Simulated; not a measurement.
# Mg2C3Sc2H4, PBE: a self-consistent calculation at fixed positions

Program: an electronic-structure code (development build), plane waves with its own PAW datasets. The cell is a stack of two films. It was generated, and needn't be a real material.

## Input

Lengths are in Å, energies in eV and positions fractional. Keys for the starting density, mixing and convergence are left out.

```yaml
crystal:
  lattice:
    - [3.350051, -0.009727, -0.000438]
    - [0.055678, -3.368797, -0.005612]
    - [-0.001327, 0.016973, 10.252749]
  atoms:
    - { symbol: Mg, position: [0.495517, 0.49704, 0.391593] }
    - { symbol: Mg, position: [0.012053, 0.986372, 0.214458] }
    - { symbol: C, position: [0.95467, 0.988031, 0.402317] }
    - { symbol: C, position: [0.513147, 0.486864, 0.178212] }
    - { symbol: C, position: [0.33113, 0.317851, 0.055068] }
    - { symbol: Sc, position: [0.804299, 0.315192, 0.561415] }
    - { symbol: Sc, position: [0.239244, 0.768563, 0.82886] }
    - { symbol: H, position: [0.791287, 0.750639, 0.692146] }
    - { symbol: H, position: [0.289694, 0.284741, 0.93076] }
    - { symbol: H, position: [0.279815, 0.315183, 0.694656] }
    - { symbol: H, position: [0.779289, 0.803715, 0.932204] }
kpoints:
  mp_grid: { grid: [5, 5, 2], shift: [0.5, 0.0, 0.5] }
magnetization:
  spin_polarized: false
scf:
  occupations: { method: gaussian, width: 0.2829 }
  lower_state_search: "off"
hamiltonian:
  pseudopotentials: { kind: paw }
  xc: pbe
basis:
  ecutwfc: 420
```

## Result

- Free energy: -8929.9550 eV per cell, -811.8141 eV per atom (its zero depends on the PAW datasets)
- Energy extrapolated to zero smearing: -8929.8950 eV per cell
- Valence electrons: 58
- k-points at the start of the run: 25
- Spin: not polarised

Electrons near each atom are the smooth valence density's integral over a sphere (radii in Å: Mg 1.40, C 1.06, Sc 1.40, H 0.66). The spheres may overlap, only waves up to 11 Å⁻¹ are summed, and the values aren't ionic charges.

| Atom | Electrons |
|---|---|
| Mg 1 | 9.59 |
| Mg 2 | 9.49 |
| C 3 | 3.80 |
| C 4 | 3.81 |
| C 5 | 3.74 |
| Sc 6 | 10.00 |
| Sc 7 | 9.63 |
| H 8 | 0.68 |
| H 9 | 0.74 |
| H 10 | 0.67 |
| H 11 | 0.68 |

Long-wave Fourier components of the smooth valence density, as its integral over the cell times exp(-iG·r), in electrons:

| h k l | d, Å | Re | Im |
|---|---|---|---|
| 0 0 1 | 10.253 | -6.83 | -6.73 |
| 0 0 2 | 5.126 | -3.06 | 4.65 |
| 0 0 3 | 3.418 | -9.81 | 1.36 |
| 0 1 0 | 3.369 | -3.05 | -1.22 |
| 1 0 0 | 3.349 | 1.72 | -2.11 |
| 0 1 -1 | 3.204 | 10.0 | 8.83 |
| 0 1 1 | 3.197 | 2.20 | 4.79 |
| 1 0 -1 | 3.184 | -1.53 | -11.3 |
| 1 0 1 | 3.184 | 3.68 | -11.3 |
| 0 1 -2 | 2.820 | 2.05 | -6.33 |
| 0 1 2 | 2.811 | -17.8 | -11.9 |
| 1 0 -2 | 2.804 | -12.1 | 13.0 |
| 1 0 2 | 2.804 | 1.97 | 0.20 |
| 0 0 4 | 2.563 | -5.58 | 1.01 |

This state isn't known to be the ground state.
